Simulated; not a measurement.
# Ga2B2O6, PBE: a self-consistent calculation at fixed positions

Program: an electronic-structure code (development build), plane waves with its own PAW datasets. The cell is strained, with displaced atoms. It was generated, and needn't be a real material.

## Input

Lengths are in Å, energies in eV and positions fractional. Keys for the starting density, mixing and convergence are left out.

```yaml
crystal:
  lattice:
    - [2.291191, 3.868732, -0.00166]
    - [-2.257562, 3.849317, 0.026864]
    - [-0.040731, -2.557623, 4.559081]
  atoms:
    - { symbol: Ga, position: [0.014377, 0.998125, 0.016818] }
    - { symbol: Ga, position: [0.48709, 0.529406, 0.503055] }
    - { symbol: B, position: [0.216865, 0.272681, 0.732562] }
    - { symbol: B, position: [0.733802, 0.772579, 0.255338] }
    - { symbol: O, position: [0.52537, 0.270254, 0.748607] }
    - { symbol: O, position: [0.940614, 0.550656, 0.744551] }
    - { symbol: O, position: [0.270373, 0.928602, 0.736396] }
    - { symbol: O, position: [0.439732, 0.774147, 0.270163] }
    - { symbol: O, position: [0.080787, 0.438033, 0.255464] }
    - { symbol: O, position: [0.740116, 0.025753, 0.259741] }
kpoints:
  mp_grid: { grid: [5, 5, 4], shift: [0.5, 0.0, 0.0] }
magnetization:
  spin_polarized: false
scf:
  occupations: { method: fermi_dirac }
  lower_state_search: "off"
hamiltonian:
  pseudopotentials: { kind: paw }
  xc: pbe
basis:
  ecutwfc: 420
```

## Result

- Free energy: -11284.9937 eV per cell, -1128.4994 eV per atom (its zero depends on the PAW datasets)
- Energy extrapolated to zero smearing: -11284.9937 eV per cell
- Valence electrons: 68
- k-points at the start of the run: 51
- Spin: not polarised

Electrons near each atom are the smooth valence density's integral over a sphere (radii in Å: Ga 1.40, B 1.15, O 0.95). The spheres may overlap, only waves up to 11 Å⁻¹ are summed, and the values aren't ionic charges.

| Atom | Electrons |
|---|---|
| Ga 1 | 12.77 |
| Ga 2 | 13.76 |
| B 3 | 5.80 |
| B 4 | 6.23 |
| O 5 | 5.96 |
| O 6 | 6.07 |
| O 7 | 5.96 |
| O 8 | 6.04 |
| O 9 | 5.87 |
| O 10 | 6.19 |

Long-wave Fourier components of the smooth valence density, as its integral over the cell times exp(-iG·r), in electrons:

| h k l | d, Å | Re | Im |
|---|---|---|---|
| 0 0 1 | 4.567 | -2.23 | -0.86 |
| 1 0 0 | 3.773 | -1.42 | -3.36 |
| 0 1 0 | 3.768 | 0.35 | 2.97 |
| 1 1 -1 | 3.708 | -0.85 | 0.34 |
| 1 0 -1 | 3.422 | 13.6 | 1.51 |
| 1 1 0 | 3.372 | 10.9 | -1.26 |
| 0 1 -1 | 3.371 | 12.3 | 1.23 |
| 0 1 1 | 2.593 | 20.6 | -4.91 |
| 1 0 1 | 2.573 | 20.9 | -0.73 |
| 1 1 -2 | 2.553 | 22.6 | -0.16 |
| 0 0 2 | 2.284 | -7.87 | -1.36 |
| 1 -1 0 | 2.274 | 6.60 | 2.27 |
| 1 0 -2 | 2.257 | 1.59 | 1.79 |
| 2 1 -1 | 2.248 | 7.03 | -0.93 |

This state isn't known to be the ground state.
